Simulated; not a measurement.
# Ge4Fe8O16, r2SCAN: a self-consistent calculation at fixed positions

Program: an electronic-structure code (development build), plane waves with its own PAW datasets. The cell is disordered. It was generated, and needn't be a real material.

## Input

Lengths are in Å, energies in eV and positions fractional. Keys for the starting density, mixing and convergence are left out.

```yaml
crystal:
  lattice:
    - [6.659321, 0.564947, 0.280466]
    - [0.969051, 6.34424, 1.364342]
    - [-1.643325, 1.205659, 7.980429]
  atoms:
    - { symbol: Ge, position: [0.746917, 0.944892, 0.127606] }
    - { symbol: Ge, position: [0.327599, 0.518041, 0.769507] }
    - { symbol: Ge, position: [0.074717, 0.971059, 0.940179] }
    - { symbol: Ge, position: [0.348266, 0.138249, 0.648818] }
    - { symbol: Fe, position: [0.328036, 0.177356, 0.048038] }
    - { symbol: Fe, position: [0.55895, 0.956425, 0.387354] }
    - { symbol: Fe, position: [0.97627, 0.546529, 0.35898] }
    - { symbol: Fe, position: [0.802396, 0.167905, 0.524602] }
    - { symbol: Fe, position: [0.950529, 0.745888, 0.758569] }
    - { symbol: Fe, position: [0.186351, 0.869883, 0.281941] }
    - { symbol: Fe, position: [0.00575, 0.366004, 0.704745] }
    - { symbol: Fe, position: [0.67888, 0.231339, 0.808907] }
    - { symbol: O, position: [0.316913, 0.535886, 0.025802] }
    - { symbol: O, position: [0.643226, 0.89262, 0.810046] }
    - { symbol: O, position: [0.10943, 0.640655, 0.122963] }
    - { symbol: O, position: [0.44729, 0.339974, 0.429416] }
    - { symbol: O, position: [0.109011, 0.174122, 0.400378] }
    - { symbol: O, position: [0.887646, 0.106911, 0.289567] }
    - { symbol: O, position: [0.386893, 0.760299, 0.557163] }
    - { symbol: O, position: [0.151896, 0.927837, 0.599423] }
    - { symbol: O, position: [0.857024, 0.623843, 0.018366] }
    - { symbol: O, position: [0.652537, 0.640786, 0.140971] }
    - { symbol: O, position: [0.638443, 0.538938, 0.371624] }
    - { symbol: O, position: [0.932232, 0.367358, 0.967309] }
    - { symbol: O, position: [0.248728, 0.331307, 0.254756] }
    - { symbol: O, position: [0.633481, 0.317536, 0.167699] }
    - { symbol: O, position: [0.409288, 0.903703, 0.924864] }
    - { symbol: O, position: [0.3882, 0.579536, 0.228219] }
kpoints:
  mp_grid: { grid: [3, 3, 3], shift: [0.5, 0.0, 0.0] }
magnetization:
  spin_polarized: false
scf:
  occupations: { method: fermi_dirac }
  lower_state_search: "off"
hamiltonian:
  pseudopotentials: { kind: paw }
  xc: r2scan
basis:
  ecutwfc: 500
```

## Result

- Free energy: -62118.0208 eV per cell, -2218.5007 eV per atom (its zero depends on the PAW datasets)
- Energy extrapolated to zero smearing: -62117.4045 eV per cell
- Valence electrons: 280
- k-points at the start of the run: 14
- Spin: not polarised

Electrons near each atom are the smooth valence density's integral over a sphere (radii in Å: Ge 1.40, Fe 1.40, O 0.95). The spheres may overlap, only waves up to 11 Å⁻¹ are summed, and the values aren't ionic charges.

| Atom | Electrons |
|---|---|
| Ge 1 | 12.80 |
| Ge 2 | 12.84 |
| Ge 3 | 12.92 |
| Ge 4 | 12.81 |
| Fe 5 | 15.26 |
| Fe 6 | 15.06 |
| Fe 7 | 15.19 |
| Fe 8 | 15.24 |
| Fe 9 | 15.31 |
| Fe 10 | 15.23 |
| Fe 11 | 15.47 |
| Fe 12 | 15.36 |
| O 13 | 5.45 |
| O 14 | 5.45 |
| O 15 | 5.49 |
| O 16 | 5.42 |
| O 17 | 5.43 |
| O 18 | 5.46 |
| O 19 | 5.48 |
| O 20 | 5.46 |
| O 21 | 5.35 |
| O 22 | 5.34 |
| O 23 | 5.38 |
| O 24 | 5.35 |
| O 25 | 5.38 |
| O 26 | 5.30 |
| O 27 | 5.46 |
| O 28 | 5.39 |

Long-wave Fourier components of the smooth valence density, as the integral over the cell of the density times exp(-iG·r), in electrons:

| h k l | d, Å | Re | Im |
|---|---|---|---|
| 0 0 1 | 7.595 | 2.79 | -3.26 |
| 1 0 0 | 6.310 | 14.3 | -9.00 |
| 0 1 0 | 5.941 | 17.6 | -14.1 |
| 0 1 1 | 5.811 | 14.9 | 8.62 |
| 1 0 -1 | 5.548 | 0.56 | -15.3 |
| 1 1 0 | 5.173 | -6.27 | 17.4 |
| 1 1 1 | 4.536 | -9.03 | 15.3 |
| 1 0 1 | 4.368 | -0.27 | 5.24 |
| 1 1 -1 | 4.055 | 3.11 | 11.3 |
| 1 -1 -1 | 4.054 | 22.6 | -3.63 |
| 0 1 -1 | 4.025 | -18.6 | 12.5 |
| 0 1 2 | 3.905 | 14.3 | -14.0 |
| 0 0 2 | 3.798 | -22.9 | 10.3 |
| 1 -1 0 | 3.793 | -19.1 | -5.70 |

This state isn't known to be the ground state. Spin polarisation was switched off, and a magnetic state may lie much lower.
